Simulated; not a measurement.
# GaMn3N, r2SCAN: a self-consistent calculation at fixed positions

Program: an electronic-structure code (development build), plane waves with its own PAW datasets. The cell is strained, with displaced atoms. It was generated, and needn't be a real material.

## Input

Lengths are in Å, energies in eV and positions fractional. Keys for the starting density, mixing and convergence are left out.

```yaml
crystal:
  lattice:
    - [3.939961, -0.06623, -0.017572]
    - [-0.06623, 3.904747, -0.031854]
    - [-0.017572, -0.031854, 3.839797]
  atoms:
    - { symbol: Ga, position: [0.982429, 0.046773, 0.944107] }
    - { symbol: Mn, position: [0.961271, 0.491986, 0.449456] }
    - { symbol: Mn, position: [0.524011, 0.958706, 0.452218] }
    - { symbol: Mn, position: [0.482669, 0.496063, 0.039271] }
    - { symbol: "N", position: [0.473113, 0.494103, 0.51087] }
kpoints:
  mp_grid: { grid: [5, 5, 5], shift: [0.5, 0.5, 0.0] }
magnetization:
  spin_polarized: false
scf:
  occupations: { method: gaussian, width: 0.1989 }
  lower_state_search: "off"
hamiltonian:
  pseudopotentials: { kind: paw }
  xc: r2scan
basis:
  ecutwfc: 500
```

## Result

- Free energy: -15885.7296 eV per cell, -3177.1459 eV per atom (its zero depends on the PAW datasets)
- Energy extrapolated to zero smearing: -15885.6498 eV per cell
- Valence electrons: 63
- k-points at the start of the run: 63
- Spin: not polarised

Electrons near each atom are the smooth valence density's integral over a sphere (radii in Å: Ga 1.40, Mn 1.40, N 1.02). The spheres may overlap, only waves up to 11 Å⁻¹ are summed, and the values aren't ionic charges.

| Atom | Electrons |
|---|---|
| Ga 1 | 12.17 |
| Mn 2 | 15.04 |
| Mn 3 | 15.11 |
| Mn 4 | 15.27 |
| N 5 | 5.22 |

Long-wave Fourier components of the smooth valence density, as the integral over the cell of the density times exp(-iG·r), in electrons:

| h k l | d, Å | Re | Im |
|---|---|---|---|
| 1 0 0 | 3.938 | -5.68 | 3.92 |
| 0 1 0 | 3.903 | -6.33 | -0.95 |
| 0 0 1 | 3.839 | -5.30 | -6.40 |
| 1 -1 0 | 2.820 | 2.14 | 6.86 |
| 1 0 -1 | 2.762 | 1.18 | -8.44 |
| 0 1 -1 | 2.760 | 0.13 | -9.83 |
| 1 0 1 | 2.736 | 2.44 | 1.73 |
| 1 1 0 | 2.726 | 2.03 | -3.58 |
| 0 1 1 | 2.714 | 2.92 | 0.87 |
| 1 -1 1 | 2.279 | 27.1 | 6.87 |
| 1 -1 -1 | 2.267 | 27.8 | -3.92 |
| 1 1 -1 | 2.242 | 28.3 | -3.19 |
| 1 1 1 | 2.204 | 27.3 | 7.95 |
| 2 0 0 | 1.969 | 29.3 | 5.08 |

This state isn't known to be the ground state. Spin polarisation was switched off, and a magnetic state may lie much lower.
